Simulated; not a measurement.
# B2, a composed functional: a self-consistent calculation at fixed positions

Program: an electronic-structure code (development build), plane waves with its own PAW datasets. The system is an isolated atom, molecule or cluster in a periodic box.

## Input

Lengths are in Å, energies in eV and positions fractional. Keys for the starting density, mixing and convergence are left out.

```yaml
crystal:
  lattice:
    - [10.029173, 0.0, 0.0]
    - [0.0, 12.25551, 0.0]
    - [0.0, 0.0, 11.53012]
  atoms:
    - { symbol: B, position: [0.842712, 0.183616, 0.996587] }
    - { symbol: B, position: [0.690604, 0.280074, 0.995712] }
kpoints:
  mp_grid: { grid: [1, 1, 1], shift: [0.0, 0.0, 0.0] }
magnetization:
  spin_polarized: false
scf:
  occupations: { method: fermi_dirac }
  lower_state_search: "off"
hamiltonian:
  pseudopotentials: { kind: paw }
  xc: { exchange: { pbe: 0.87, rpw86: 0.13 }, correlation: pbe }
basis:
  ecutwfc: 420
```

## Result

- Free energy: -302.5340 eV per cell, -151.2670 eV per atom (its zero depends on the PAW datasets)
- Energy extrapolated to zero smearing: -302.3431 eV per cell
- Valence electrons: 6
- k-points at the start of the run: 1
- Spin: not polarised

Electrons near each atom are the smooth valence density's integral over a sphere (radii in Å: B 1.15). The spheres may overlap, only waves up to 11 Å⁻¹ are summed, and the values aren't ionic charges.

| Atom | Electrons |
|---|---|
| B 1 | 2.07 |
| B 2 | 2.07 |

Long-wave Fourier components of the smooth valence density, as its integral over the cell times exp(-iG·r), in electrons:

| h k l | d, Å | Re | Im |
|---|---|---|---|
| 0 1 0 | 12.255 | 0.61 | -5.34 |
| 0 0 1 | 11.530 | 5.61 | 0.14 |
| 1 0 0 | 10.029 | 0.51 | 4.81 |
| 0 1 1 | 8.398 | 0.69 | -4.99 |
| 0 1 -1 | 8.398 | 0.45 | -5.01 |
| 1 1 0 | 7.762 | 5.10 | 0.05 |
| 1 -1 0 | 7.762 | -3.51 | 0.78 |
| 1 0 1 | 7.567 | 0.36 | 4.50 |
| 1 0 -1 | 7.567 | 0.58 | 4.50 |
| 1 1 1 | 6.439 | 4.77 | 0.16 |
| 1 1 -1 | 6.439 | 4.78 | -0.07 |
| 1 -1 1 | 6.439 | -3.30 | 0.65 |
| 1 -1 -1 | 6.439 | -3.28 | 0.81 |
| 0 2 0 | 6.128 | -3.76 | -0.87 |

This state isn't known to be the ground state.
